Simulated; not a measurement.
# H8Cl2N4Zn, r2SCAN: a self-consistent calculation at fixed positions

Program: an electronic-structure code (development build), plane waves with its own PAW datasets. The cell is strained, with displaced atoms. It was generated, and needn't be a real material.

## Input

Lengths are in Å, energies in eV and positions fractional. Keys for the starting density, mixing and convergence are left out.

```yaml
crystal:
  lattice:
    - [4.551679, 4.055514, -0.000114]
    - [4.561978, -4.067204, -0.176598]
    - [1.199207, -0.090108, -3.775958]
  atoms:
    - { symbol: H, position: [0.32649, 0.006068, 0.439726] }
    - { symbol: H, position: [0.999837, 0.679648, 0.528965] }
    - { symbol: H, position: [0.69162, 0.006919, 0.508722] }
    - { symbol: H, position: [0.015136, 0.331362, 0.446939] }
    - { symbol: Cl, position: [0.29217, 0.287373, 0.99295] }
    - { symbol: Cl, position: [0.699805, 0.704665, 0.04639] }
    - { symbol: "N", position: [0.239535, 0.864972, 0.611661] }
    - { symbol: "N", position: [0.15212, 0.741925, 0.367062] }
    - { symbol: "N", position: [0.758328, 0.145912, 0.384869] }
    - { symbol: "N", position: [0.844207, 0.232708, 0.616681] }
    - { symbol: H, position: [0.393971, 0.74027, 0.675334] }
    - { symbol: H, position: [0.257407, 0.637794, 0.334284] }
    - { symbol: H, position: [0.620398, 0.279025, 0.32253] }
    - { symbol: H, position: [0.725485, 0.375917, 0.642953] }
    - { symbol: Zn, position: [0.003448, 0.005298, 0.022595] }
kpoints:
  mp_grid: { grid: [3, 3, 5], shift: [0.0, 0.5, 0.5] }
magnetization:
  spin_polarized: false
scf:
  occupations: { method: fermi_dirac }
  lower_state_search: "off"
hamiltonian:
  pseudopotentials: { kind: paw }
  xc: r2scan
basis:
  ecutwfc: 500
```

## Result

- Free energy: -7162.9747 eV per cell, -477.5316 eV per atom (its zero depends on the PAW datasets)
- Energy extrapolated to zero smearing: -7162.9747 eV per cell
- Valence electrons: 54
- k-points at the start of the run: 23
- Spin: not polarised

Electrons near each atom are the smooth valence density's integral over a sphere (radii in Å: H 0.66, Cl 1.28, N 1.02, Zn 1.40). The spheres may overlap, only waves up to 11 Å⁻¹ are summed, and the values aren't ionic charges.

| Atom | Electrons |
|---|---|
| H 1 | 0.90 |
| H 2 | 0.89 |
| H 3 | 1.11 |
| H 4 | 0.67 |
| Cl 5 | 6.24 |
| Cl 6 | 6.22 |
| N 7 | 5.17 |
| N 8 | 5.47 |
| N 9 | 5.62 |
| N 10 | 5.40 |
| H 11 | 0.73 |
| H 12 | 1.30 |
| H 13 | 0.79 |
| H 14 | 0.85 |
| Zn 15 | 11.36 |

Long-wave Fourier components of the smooth valence density, as its integral over the cell times exp(-iG·r), in electrons:

| h k l | d, Å | Re | Im |
|---|---|---|---|
| 1 0 0 | 5.948 | 12.5 | -0.24 |
| 0 1 0 | 5.879 | 13.2 | -0.56 |
| 1 1 0 | 4.316 | 15.5 | -0.53 |
| 1 -1 0 | 4.058 | 4.08 | 0.23 |
| 0 0 1 | 3.749 | 3.28 | -3.15 |
| 0 1 1 | 3.598 | 5.24 | -0.71 |
| 1 0 1 | 3.481 | 4.44 | -1.85 |
| 1 1 1 | 3.428 | -0.96 | -1.39 |
| 2 0 0 | 2.974 | -7.14 | -1.01 |
| 0 2 0 | 2.939 | -6.19 | -1.79 |
| 1 0 -1 | 2.933 | 2.16 | 0.56 |
| 0 1 -1 | 2.853 | 1.38 | 0.44 |
| 1 -1 -1 | 2.818 | 22.8 | 1.13 |
| 2 1 0 | 2.722 | 13.3 | 0.73 |

This state isn't known to be the ground state.
